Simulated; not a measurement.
# Pr4Cu4S7, a composed functional: a self-consistent calculation at fixed positions

Program: an electronic-structure code (development build), plane waves with its own PAW datasets. The cell is a crystal's, with a point defect. It was generated, and needn't be a real material.

## Input

Lengths are in Å, energies in eV and positions fractional. Keys for the starting density, mixing and convergence are left out.

```yaml
crystal:
  lattice:
    - [6.871363, -0.099963, 0.168918]
    - [-0.110142, 7.254982, 0.158666]
    - [-0.912017, 0.164913, 6.709138]
  atoms:
    - { symbol: Pr, position: [0.776757, 0.016569, 0.183022] }
    - { symbol: Pr, position: [0.168748, 0.533147, 0.315318] }
    - { symbol: Pr, position: [0.188767, 0.951858, 0.785675] }
    - { symbol: Pr, position: [0.787518, 0.45095, 0.689409] }
    - { symbol: Cu, position: [0.440502, 0.15966, 0.452726] }
    - { symbol: Cu, position: [0.590083, 0.675675, 0.072618] }
    - { symbol: Cu, position: [0.591908, 0.848833, 0.54978] }
    - { symbol: Cu, position: [0.425813, 0.339522, 0.971844] }
    - { symbol: S, position: [0.393887, 0.617509, 0.688888] }
    - { symbol: S, position: [0.566104, 0.092041, 0.788388] }
    - { symbol: S, position: [0.588548, 0.376275, 0.296663] }
    - { symbol: S, position: [0.096846, 0.209145, 0.508808] }
    - { symbol: S, position: [0.890096, 0.720509, 0.967474] }
    - { symbol: S, position: [0.901485, 0.770306, 0.495799] }
    - { symbol: S, position: [0.042863, 0.283758, 0.968776] }
kpoints:
  mp_grid: { grid: [3, 3, 3], shift: [0.5, 0.0, 0.5] }
magnetization:
  spin_polarized: false
scf:
  occupations: { method: fermi_dirac, width: 0.0286 }
hamiltonian:
  pseudopotentials: { kind: paw }
  xc: { exchange: r2scan, correlation: pbesol }
total_charge: -2
basis:
  ecutwfc: 500
```

## Result

- Free energy: -60733.8646 eV per cell, -4048.9243 eV per atom (its zero depends on the PAW datasets)
- Energy extrapolated to zero smearing: -60733.8373 eV per cell
- Valence electrons: 172
- k-points at the start of the run: 14
- Spin: not polarised

Electrons near each atom are the smooth valence density's integral over a sphere (radii in Å: Pr 1.40, Cu 1.40, S 1.32). The spheres may overlap, only waves up to 11 Å⁻¹ are summed, and the values aren't ionic charges.

| Atom | Electrons |
|---|---|
| Pr 1 | 10.46 |
| Pr 2 | 10.42 |
| Pr 3 | 10.48 |
| Pr 4 | 10.47 |
| Cu 5 | 18.77 |
| Cu 6 | 18.50 |
| Cu 7 | 18.65 |
| Cu 8 | 18.39 |
| S 9 | 5.44 |
| S 10 | 5.54 |
| S 11 | 5.57 |
| S 12 | 5.55 |
| S 13 | 5.55 |
| S 14 | 5.58 |
| S 15 | 5.46 |

Long-wave Fourier components of the smooth valence density, as its integral over the cell times exp(-iG·r), in electrons:

| h k l | d, Å | Re | Im |
|---|---|---|---|
| 0 1 0 | 7.247 | -0.58 | -1.39 |
| 1 0 0 | 6.830 | -45.1 | 10.1 |
| 0 0 1 | 6.724 | -4.36 | 3.31 |
| 1 0 -1 | 5.077 | -3.22 | 0.00 |
| 0 1 1 | 5.044 | -23.5 | 5.40 |
| 1 -1 0 | 5.031 | 22.1 | -0.99 |
| 1 1 0 | 4.912 | -26.6 | 8.03 |
| 0 1 -1 | 4.822 | -20.6 | -5.94 |
| 1 0 1 | 4.549 | 5.82 | 3.73 |
| 1 -1 -1 | 4.264 | 13.2 | 6.54 |
| 1 1 -1 | 4.061 | 5.31 | -3.39 |
| 1 1 1 | 3.879 | 43.8 | 2.10 |
| 1 -1 1 | 3.828 | 42.6 | -4.16 |
| 0 2 0 | 3.623 | -14.2 | 2.18 |

This state isn't known to be the ground state.
